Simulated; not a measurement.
# Nd2Eu2, r2SCAN: a self-consistent calculation at fixed positions

Program: an electronic-structure code (development build), plane waves with its own PAW datasets. The cell is a known structure type with other elements put in, at an estimated volume. It was generated, and needn't be a real material.

## Input

Lengths are in Å, energies in eV and positions fractional. Keys for the starting density, mixing and convergence are left out.

```yaml
crystal:
  lattice:
    - [0.0, 4.07445, 4.07445]
    - [4.07445, 0.0, 4.07445]
    - [4.07445, 4.07445, 0.0]
  atoms:
    - { symbol: Nd, position: [0.0, 0.0, 0.0] }
    - { symbol: Nd, position: [0.25, 0.25, 0.25] }
    - { symbol: Eu, position: [0.5, 0.5, 0.5] }
    - { symbol: Eu, position: [0.75, 0.75, 0.75] }
kpoints:
  mp_grid: { grid: [4, 4, 4], shift: [0.0, 0.0, 0.0] }
magnetization:
  spin_polarized: false
scf:
  occupations: { method: fermi_dirac, width: 0.0409 }
  lower_state_search: standard
hamiltonian:
  pseudopotentials: { kind: paw }
  xc: r2scan
basis:
  ecutwfc: 500
```

## Result

- Free energy: -32229.4098 eV per cell, -8057.3525 eV per atom (its zero depends on the PAW datasets)
- Energy extrapolated to zero smearing: -32229.3220 eV per cell
- Valence electrons: 62
- k-points at the start of the run: 36 (the crystal's symmetry wasn't imposed)
- Spin: not polarised

Electrons near each atom are the smooth valence density's integral over a sphere (radii in Å: Nd 1.40, Eu 1.40). The spheres may overlap, only waves up to 11 Å⁻¹ are summed, and the values aren't ionic charges.

| Atom | Electrons |
|---|---|
| Nd 1 | 11.55 |
| Nd 2 | 11.55 |
| Eu 3 | 14.75 |
| Eu 4 | 14.75 |

Long-wave Fourier components of the smooth valence density, as its integral over the cell times exp(-iG·r), in electrons:

| h k l | d, Å | Re | Im |
|---|---|---|---|
| 0 0 1 | 4.705 | -3.10 | 3.10 |
| 0 1 0 | 4.705 | -3.10 | 3.10 |
| 1 0 0 | 4.705 | -3.11 | 3.11 |
| 1 1 1 | 4.705 | -3.11 | -3.11 |
| 0 1 -1 | 2.881 | 30.7 | 0.00 |
| 1 0 -1 | 2.881 | 30.7 | 0.00 |
| 1 1 2 | 2.881 | 30.7 | 0.00 |
| 1 2 1 | 2.881 | 30.7 | 0.00 |
| 1 -1 0 | 2.881 | 30.7 | 0.00 |
| 2 1 1 | 2.881 | 30.7 | 0.00 |
| 0 1 2 | 2.457 | -2.96 | -2.96 |
| 0 2 1 | 2.457 | -2.96 | -2.96 |
| 1 0 2 | 2.457 | -2.95 | -2.95 |
| 1 1 -1 | 2.457 | -2.95 | 2.95 |

This state isn't known to be the ground state.
